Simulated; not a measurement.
# Li2Cl4K2, PBE: a self-consistent calculation at fixed positions

Program: an electronic-structure code (development build), plane waves with its own PAW datasets. The cell is a known structure type with other elements put in, then strained and with its atoms displaced. It was generated, and needn't be a real material.

## Input

Lengths are in Å, energies in eV and positions fractional. Keys for the starting density, mixing and convergence are left out.

```yaml
crystal:
  lattice:
    - [-0.013398, 4.128332, 0.001402]
    - [7.215966, -2.087377, -0.030311]
    - [0.029979, -0.002458, -7.205724]
  atoms:
    - { symbol: Li, position: [0.103521, 0.207232, 0.250216] }
    - { symbol: Li, position: [0.8936, 0.791191, 0.753094] }
    - { symbol: Cl, position: [0.005859, 0.995694, 0.00239] }
    - { symbol: Cl, position: [0.992731, 0.996663, 0.498681] }
    - { symbol: Cl, position: [0.307973, 0.608638, 0.755495] }
    - { symbol: Cl, position: [0.699697, 0.396022, 0.247967] }
    - { symbol: K, position: [0.62541, 0.251834, 0.751426] }
    - { symbol: K, position: [0.379836, 0.744522, 0.245399] }
kpoints:
  mp_grid: { grid: [5, 3, 3], shift: [0.0, 0.5, 0.5] }
magnetization:
  spin_polarized: false
scf:
  occupations: { method: fermi_dirac }
  lower_state_search: "off"
hamiltonian:
  pseudopotentials: { kind: paw }
  xc: pbe
basis:
  ecutwfc: 420
```

## Result

- Free energy: -7818.1013 eV per cell, -977.2627 eV per atom (its zero depends on the PAW datasets)
- Energy extrapolated to zero smearing: -7818.1013 eV per cell
- Valence electrons: 52
- k-points at the start of the run: 23
- Spin: not polarised

Electrons near each atom are the smooth valence density's integral over a sphere (radii in Å: Li 1.40, Cl 1.28, K 1.40). The spheres may overlap, only waves up to 11 Å⁻¹ are summed, and the values aren't ionic charges.

| Atom | Electrons |
|---|---|
| Li 1 | 2.79 |
| Li 2 | 2.83 |
| Cl 3 | 6.26 |
| Cl 4 | 6.25 |
| Cl 5 | 6.22 |
| Cl 6 | 6.22 |
| K 7 | 7.80 |
| K 8 | 7.80 |

Long-wave Fourier components of the smooth valence density, as its integral over the cell times exp(-iG·r), in electrons:

| h k l | d, Å | Re | Im |
|---|---|---|---|
| 0 1 0 | 7.209 | 3.71 | 0.47 |
| 0 0 1 | 7.205 | 0.64 | -0.15 |
| 0 1 1 | 5.117 | 2.26 | 0.41 |
| 0 1 -1 | 5.075 | -2.68 | 0.19 |
| 1 -1 0 | 3.976 | 1.44 | 0.09 |
| 1 0 0 | 3.962 | 0.83 | 0.30 |
| 0 2 0 | 3.604 | -4.06 | 0.06 |
| 0 0 2 | 3.603 | -15.5 | -0.01 |
| 1 -1 -1 | 3.485 | -2.74 | 0.01 |
| 1 -1 1 | 3.477 | 2.36 | -0.47 |
| 1 0 1 | 3.474 | -2.43 | -0.68 |
| 1 0 -1 | 3.469 | 2.04 | -0.31 |
| 0 2 1 | 3.234 | 5.06 | -0.37 |
| 0 1 2 | 3.233 | 13.4 | -0.05 |

This state isn't known to be the ground state.
